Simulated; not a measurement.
# Au2Tl2Br8, PBE: a self-consistent calculation at fixed positions

Program: an electronic-structure code (development build), plane waves with its own PAW datasets. The cell is a known structure type with other elements put in, then strained and with its atoms displaced. It was generated, and needn't be a real material.

## Input

Lengths are in Å, energies in eV and positions fractional. Keys for the starting density, mixing and convergence are left out.

```yaml
crystal:
  lattice:
    - [0.058992, 5.912477, -0.01712]
    - [6.232064, -2.893966, -0.05941]
    - [2.169426, 0.048357, -9.716234]
  atoms:
    - { symbol: Au, position: [0.935529, 0.51469, 0.496213] }
    - { symbol: Au, position: [0.481216, 0.474889, 0.012368] }
    - { symbol: Tl, position: [0.242548, 0.019278, 0.766029] }
    - { symbol: Tl, position: [0.820064, 0.975235, 0.240839] }
    - { symbol: Br, position: [0.762942, 0.12017, 0.577423] }
    - { symbol: Br, position: [0.687601, 0.844938, 0.91885] }
    - { symbol: Br, position: [0.152778, 0.831308, 0.437626] }
    - { symbol: Br, position: [0.349287, 0.137119, 0.084688] }
    - { symbol: Br, position: [0.771564, 0.550468, 0.655431] }
    - { symbol: Br, position: [0.194355, 0.467057, 0.879945] }
    - { symbol: Br, position: [0.246916, 0.433982, 0.370998] }
    - { symbol: Br, position: [0.813771, 0.515482, 0.155943] }
kpoints:
  mp_grid: { grid: [4, 3, 2], shift: [0.0, 0.5, 0.5] }
magnetization:
  spin_polarized: false
scf:
  occupations: { method: fermi_dirac }
  lower_state_search: "off"
hamiltonian:
  pseudopotentials: { kind: paw }
  xc: pbe
basis:
  ecutwfc: 420
```

## Result

- Free energy: -71448.3696 eV per cell, -5954.0308 eV per atom (its zero depends on the PAW datasets)
- Energy extrapolated to zero smearing: -71448.3696 eV per cell
- Valence electrons: 120
- k-points at the start of the run: 12
- Spin: not polarised

Electrons near each atom are the smooth valence density's integral over a sphere (radii in Å: Au 1.40, Tl 1.40, Br 1.40). The spheres may overlap, only waves up to 11 Å⁻¹ are summed, and the values aren't ionic charges.

| Atom | Electrons |
|---|---|
| Au 1 | 19.01 |
| Au 2 | 18.69 |
| Tl 3 | 11.11 |
| Tl 4 | 11.13 |
| Br 5 | 6.16 |
| Br 6 | 6.25 |
| Br 7 | 7.01 |
| Br 8 | 6.63 |
| Br 9 | 7.06 |
| Br 10 | 6.45 |
| Br 11 | 6.10 |
| Br 12 | 6.15 |

Long-wave Fourier components of the smooth valence density, as its integral over the cell times exp(-iG·r), in electrons:

| h k l | d, Å | Re | Im |
|---|---|---|---|
| 0 0 1 | 9.692 | 1.59 | -1.74 |
| 0 1 0 | 6.096 | -19.4 | -0.43 |
| 0 1 1 | 5.790 | 1.17 | -2.27 |
| 1 0 0 | 5.357 | 6.72 | 4.86 |
| 1 -1 0 | 5.282 | 8.63 | -11.1 |
| 1 0 1 | 4.913 | -24.7 | -11.9 |
| 0 0 2 | 4.846 | 18.9 | -0.84 |
| 1 -1 -1 | 4.833 | 24.6 | 11.4 |
| 0 1 -1 | 4.699 | 0.70 | -6.63 |
| 1 0 -1 | 4.493 | -42.7 | -5.26 |
| 1 -1 1 | 4.465 | 42.3 | 2.23 |
| 0 1 2 | 4.302 | -44.5 | -0.24 |
| 1 0 2 | 3.798 | 11.1 | 5.78 |
| 1 -1 -2 | 3.751 | 7.66 | -4.17 |

This state isn't known to be the ground state.
